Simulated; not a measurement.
# Pd2Cu6Mn3ZnN, PBE: a self-consistent calculation at fixed positions

Program: an electronic-structure code (development build), plane waves with its own PAW datasets. The cell is a stack of two films. It was generated, and needn't be a real material.

## Input

Lengths are in Å, energies in eV and positions fractional. Keys for the starting density, mixing and convergence are left out.

```yaml
crystal:
  lattice:
    - [3.690147, 0.173508, 0.014192]
    - [0.173508, 3.821902, -0.119647]
    - [0.044216, -0.372763, 11.776425]
  atoms:
    - { symbol: Pd, position: [0.338773, 0.434199, 0.074654] }
    - { symbol: Pd, position: [0.327437, 0.432101, 0.379424] }
    - { symbol: Cu, position: [0.822013, 0.375373, 0.220608] }
    - { symbol: Cu, position: [0.860826, 0.40224, 0.519709] }
    - { symbol: Cu, position: [0.837026, 0.922252, 0.077913] }
    - { symbol: Cu, position: [0.824454, 0.891255, 0.375573] }
    - { symbol: Cu, position: [0.355796, 0.914938, 0.221311] }
    - { symbol: Cu, position: [0.328976, 0.895365, 0.516797] }
    - { symbol: Mn, position: [0.283465, 0.661031, 0.882276] }
    - { symbol: Mn, position: [0.255379, 0.184303, 0.718036] }
    - { symbol: Mn, position: [0.718761, 0.202731, 0.871408] }
    - { symbol: Zn, position: [0.75358, 0.688805, 0.715945] }
    - { symbol: "N", position: [0.239431, 0.222209, 0.889309] }
kpoints:
  mp_grid: { grid: [5, 5, 2], shift: [0.0, 0.0, 0.0] }
magnetization:
  spin_polarized: false
scf:
  occupations: { method: fermi_dirac }
  lower_state_search: "off"
hamiltonian:
  pseudopotentials: { kind: paw }
  xc: pbe
basis:
  ecutwfc: 420
```

## Result

- Free energy: -69093.5430 eV per cell, -5314.8879 eV per atom (its zero depends on the PAW datasets)
- Energy extrapolated to zero smearing: -69093.3436 eV per cell
- Valence electrons: 212
- k-points at the start of the run: 26
- Spin: not polarised

Electrons near each atom are the smooth valence density's integral over a sphere (radii in Å: Pd 1.40, Cu 1.40, Mn 1.40, Zn 1.40, N 1.02). The spheres may overlap, only waves up to 11 Å⁻¹ are summed, and the values aren't ionic charges.

| Atom | Electrons |
|---|---|
| Pd 1 | 17.49 |
| Pd 2 | 17.61 |
| Cu 3 | 18.84 |
| Cu 4 | 18.70 |
| Cu 5 | 18.67 |
| Cu 6 | 18.84 |
| Cu 7 | 18.82 |
| Cu 8 | 18.75 |
| Mn 9 | 15.41 |
| Mn 10 | 14.62 |
| Mn 11 | 15.47 |
| Zn 12 | 11.49 |
| N 13 | 5.27 |

Long-wave Fourier components of the smooth valence density, as its integral over the cell times exp(-iG·r), in electrons:

| h k l | d, Å | Re | Im |
|---|---|---|---|
| 0 0 1 | 11.758 | -4.94 | -24.9 |
| 0 0 2 | 5.879 | 0.83 | 7.02 |
| 0 0 3 | 3.920 | -28.7 | -10.2 |
| 0 1 0 | 3.804 | 2.60 | -3.18 |
| 0 1 -1 | 3.688 | -6.71 | -1.36 |
| 1 0 0 | 3.678 | -2.89 | -1.52 |
| 0 1 1 | 3.554 | 7.41 | -9.50 |
| 1 0 1 | 3.523 | 3.04 | -1.93 |
| 1 0 -1 | 3.499 | -14.4 | 1.03 |
| 0 1 -2 | 3.290 | -4.15 | 10.7 |
| 1 0 2 | 3.135 | 8.34 | -7.01 |
| 0 1 2 | 3.105 | -3.49 | 2.57 |
| 1 0 -2 | 3.102 | 2.12 | 1.45 |
| 0 0 4 | 2.940 | 1.86 | -0.64 |

This state isn't known to be the ground state.
